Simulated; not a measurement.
# Mg3La3Pt3, r2SCAN: a self-consistent calculation at fixed positions

Program: an electronic-structure code (development build), plane waves with its own PAW datasets. The cell is a slab in vacuum. It was generated, and needn't be a real material.

## Input

Lengths are in Å, energies in eV and positions fractional. Keys for the starting density, mixing and convergence are left out.

```yaml
crystal:
  lattice:
    - [4.141544, 0.0, 0.0]
    - [-0.002914, -7.467105, 0.0]
    - [0.0, 0.0, 17.123342]
  atoms:
    - { symbol: Mg, position: [0.4971, 0.603461, 0.336323] }
    - { symbol: Mg, position: [0.52775, 0.071229, 0.141964] }
    - { symbol: Mg, position: [0.484924, 0.694267, 0.034748] }
    - { symbol: La, position: [0.992147, 0.743548, 0.197252] }
    - { symbol: La, position: [0.054612, 0.192296, 0.260421] }
    - { symbol: La, position: [0.005196, 0.34409, 0.047959] }
    - { symbol: Pt, position: [0.97093, 0.945404, 0.02571] }
    - { symbol: Pt, position: [0.486624, 0.433712, 0.171736] }
    - { symbol: Pt, position: [0.50005, 0.928026, 0.294541] }
kpoints:
  mp_grid: { grid: [4, 3, 1], shift: [0.0, 0.0, 0.0] }
magnetization:
  spin_polarized: false
scf:
  occupations: { method: fermi_dirac }
  lower_state_search: "off"
hamiltonian:
  pseudopotentials: { kind: paw }
  xc: r2scan
basis:
  ecutwfc: 500
```

## Result

- Free energy: -62186.5249 eV per cell, -6909.6139 eV per atom (its zero depends on the PAW datasets)
- Energy extrapolated to zero smearing: -62186.4101 eV per cell
- Valence electrons: 117
- k-points at the start of the run: 7
- Spin: not polarised

Electrons near each atom are the smooth valence density's integral over a sphere (radii in Å: Mg 1.40, La 1.40, Pt 1.40). The spheres may overlap, only waves up to 11 Å⁻¹ are summed, and the values aren't ionic charges.

| Atom | Electrons |
|---|---|
| Mg 1 | 8.87 |
| Mg 2 | 9.11 |
| Mg 3 | 8.90 |
| La 4 | 8.24 |
| La 5 | 8.30 |
| La 6 | 8.21 |
| Pt 7 | 16.87 |
| Pt 8 | 17.04 |
| Pt 9 | 17.11 |

Long-wave Fourier components of the smooth valence density, as the integral over the cell of the density times exp(-iG·r), in electrons:

| h k l | d, Å | Re | Im |
|---|---|---|---|
| 0 0 1 | 17.123 | 44.5 | -77.4 |
| 0 0 2 | 8.562 | -14.6 | -25.4 |
| 0 1 0 | 7.467 | 11.2 | 9.63 |
| 0 1 1 | 6.845 | 8.32 | -4.37 |
| 0 1 -1 | 6.845 | 1.66 | 4.13 |
| 0 0 3 | 5.708 | 17.3 | 0.65 |
| 0 1 2 | 5.628 | -7.45 | 9.47 |
| 0 1 -2 | 5.628 | 13.0 | -0.87 |
| 0 1 3 | 4.535 | 17.6 | 24.0 |
| 0 1 -3 | 4.535 | 17.5 | 14.1 |
| 0 0 4 | 4.281 | 15.1 | -19.2 |
| 1 0 0 | 4.141 | -19.9 | -0.12 |
| 1 0 1 | 4.026 | 7.47 | 26.6 |
| 1 0 -1 | 4.026 | 10.7 | -22.3 |

This state isn't known to be the ground state.
